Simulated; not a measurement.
# Y2Ge2K2S8, a composed functional: a self-consistent calculation at fixed positions

Program: an electronic-structure code (development build), plane waves with its own PAW datasets. The cell is a known structure type with other elements put in, at an estimated volume, with no exact symmetry. It was generated, and needn't be a real material.

## Input

Lengths are in Å, energies in eV and positions fractional. Keys for the starting density, mixing and convergence are left out.

```yaml
crystal:
  lattice:
    - [6.29927611, 0.15644201, 0.05505659]
    - [0.16162576, 6.574352, 0.06174831]
    - [-2.54764228, 0.01111357, 8.24204193]
  atoms:
    - { symbol: "Y", position: [0.229878, 0.467421, 0.551336] }
    - { symbol: "Y", position: [0.77854, 0.983938, 0.450259] }
    - { symbol: Ge, position: [0.784646, 0.521617, 0.681372] }
    - { symbol: Ge, position: [0.213297, 0.014991, 0.326123] }
    - { symbol: K, position: [0.276467, 0.504761, 0.069947] }
    - { symbol: K, position: [0.730307, 0.002093, 0.927598] }
    - { symbol: S, position: [0.5876, 0.516117, 0.844145] }
    - { symbol: S, position: [0.414027, 0.027667, 0.1495] }
    - { symbol: S, position: [0.033792, 0.759396, 0.715521] }
    - { symbol: S, position: [0.978893, 0.25624, 0.279895] }
    - { symbol: S, position: [0.998998, 0.235954, 0.708323] }
    - { symbol: S, position: [0.017856, 0.741599, 0.298462] }
    - { symbol: S, position: [0.557508, 0.581354, 0.42348] }
    - { symbol: S, position: [0.435352, 0.067061, 0.574319] }
kpoints:
  mp_grid: { grid: [3, 3, 2], shift: [0.0, 0.5, 0.5] }
magnetization:
  spin_polarized: false
scf:
  occupations: { method: fermi_dirac }
  lower_state_search: "off"
hamiltonian:
  pseudopotentials: { kind: paw }
  xc: { exchange: { pbe: 0.61, b88: 0.39 }, correlation: pbe }
basis:
  ecutwfc: 420
```

## Result

- Free energy: -26629.2825 eV per cell, -1902.0916 eV per atom (its zero depends on the PAW datasets)
- Energy extrapolated to zero smearing: -26629.2825 eV per cell
- Valence electrons: 116
- k-points at the start of the run: 9
- Spin: not polarised

Electrons near each atom are the smooth valence density's integral over a sphere (radii in Å: Y 1.40, Ge 1.40, K 1.40, S 1.32). The spheres may overlap, only waves up to 11 Å⁻¹ are summed, and the values aren't ionic charges.

| Atom | Electrons |
|---|---|
| Y 1 | 8.81 |
| Y 2 | 8.80 |
| Ge 3 | 13.46 |
| Ge 4 | 13.61 |
| K 5 | 7.82 |
| K 6 | 7.82 |
| S 7 | 5.42 |
| S 8 | 5.33 |
| S 9 | 5.41 |
| S 10 | 5.54 |
| S 11 | 5.42 |
| S 12 | 5.45 |
| S 13 | 5.36 |
| S 14 | 5.43 |

Long-wave Fourier components of the smooth valence density, as the integral over the cell of the density times exp(-iG·r), in electrons:

| h k l | d, Å | Re | Im |
|---|---|---|---|
| 0 0 1 | 8.263 | -23.8 | 0.55 |
| 0 1 0 | 6.567 | 0.66 | -0.23 |
| 1 0 0 | 6.028 | 7.86 | -1.08 |
| 1 0 -1 | 5.714 | 15.8 | 0.94 |
| 0 1 1 | 5.187 | -1.70 | -23.1 |
| 0 1 -1 | 5.097 | 0.10 | 22.7 |
| 1 1 0 | 4.562 | -3.65 | -1.96 |
| 1 1 -1 | 4.393 | 4.54 | 11.0 |
| 1 -1 0 | 4.329 | 5.49 | -1.76 |
| 1 0 1 | 4.315 | -29.2 | 0.76 |
| 1 -1 -1 | 4.233 | -5.68 | 9.31 |
| 0 0 2 | 4.131 | -6.49 | 0.65 |
| 1 0 -2 | 3.983 | -10.6 | -1.37 |
| 1 1 1 | 3.687 | 2.33 | 4.71 |

This state isn't known to be the ground state.
